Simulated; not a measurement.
# AgMgSb, RPBE: a self-consistent calculation at fixed positions

Program: an electronic-structure code (development build), plane waves with its own PAW datasets. The cell is disordered. It was generated, and needn't be a real material.

## Input

Lengths are in Å, energies in eV and positions fractional. Keys for the starting density, mixing and convergence are left out.

```yaml
crystal:
  lattice:
    - [4.406844, 0.110824, 1.011775]
    - [-0.54216, 4.275041, 0.082884]
    - [-0.511655, -0.999844, 4.236991]
  atoms:
    - { symbol: Ag, position: [0.098061, 0.870908, 0.564358] }
    - { symbol: Mg, position: [0.503759, 0.676859, 0.972002] }
    - { symbol: Sb, position: [0.687373, 0.277492, 0.374882] }
kpoints:
  mp_grid: { grid: [4, 4, 4], shift: [0.0, 0.5, 0.5] }
magnetization:
  spin_polarized: false
scf:
  occupations: { method: cold, width: 0.017 }
  lower_state_search: "off"
hamiltonian:
  pseudopotentials: { kind: paw }
  xc: rpbe
basis:
  ecutwfc: 420
```

## Result

- Free energy: -16018.1422 eV per cell, -5339.3807 eV per atom (its zero depends on the PAW datasets)
- Energy extrapolated to zero smearing: -16018.1421 eV per cell
- Valence electrons: 44
- k-points at the start of the run: 32
- Spin: not polarised

Electrons near each atom are the smooth valence density's integral over a sphere (radii in Å: Ag 1.40, Mg 1.40, Sb 1.40). The spheres may overlap, only waves up to 11 Å⁻¹ are summed, and the values aren't ionic charges.

| Atom | Electrons |
|---|---|
| Ag 1 | 17.91 |
| Mg 2 | 8.79 |
| Sb 3 | 13.04 |

Long-wave Fourier components of the smooth valence density, as the integral over the cell of the density times exp(-iG·r), in electrons:

| h k l | d, Å | Re | Im |
|---|---|---|---|
| 1 0 0 | 4.488 | 0.09 | 1.87 |
| 0 0 1 | 4.287 | -14.2 | -0.53 |
| 0 1 0 | 4.216 | 5.00 | 7.20 |
| 0 1 -1 | 3.331 | 1.08 | -0.14 |
| 1 0 1 | 3.233 | -5.43 | 6.70 |
| 1 -1 0 | 3.199 | -2.61 | -11.7 |
| 1 0 -1 | 2.982 | -22.5 | -4.06 |
| 1 1 0 | 2.961 | 23.8 | -2.02 |
| 1 -1 1 | 2.849 | 7.04 | 26.5 |
| 0 1 1 | 2.761 | -19.6 | 7.37 |
| 1 1 -1 | 2.529 | -13.7 | -8.46 |
| 1 1 1 | 2.353 | -10.1 | -8.95 |
| 1 -1 -1 | 2.350 | 5.36 | 12.1 |
| 2 0 0 | 2.244 | 4.67 | -14.2 |

This state isn't known to be the ground state.
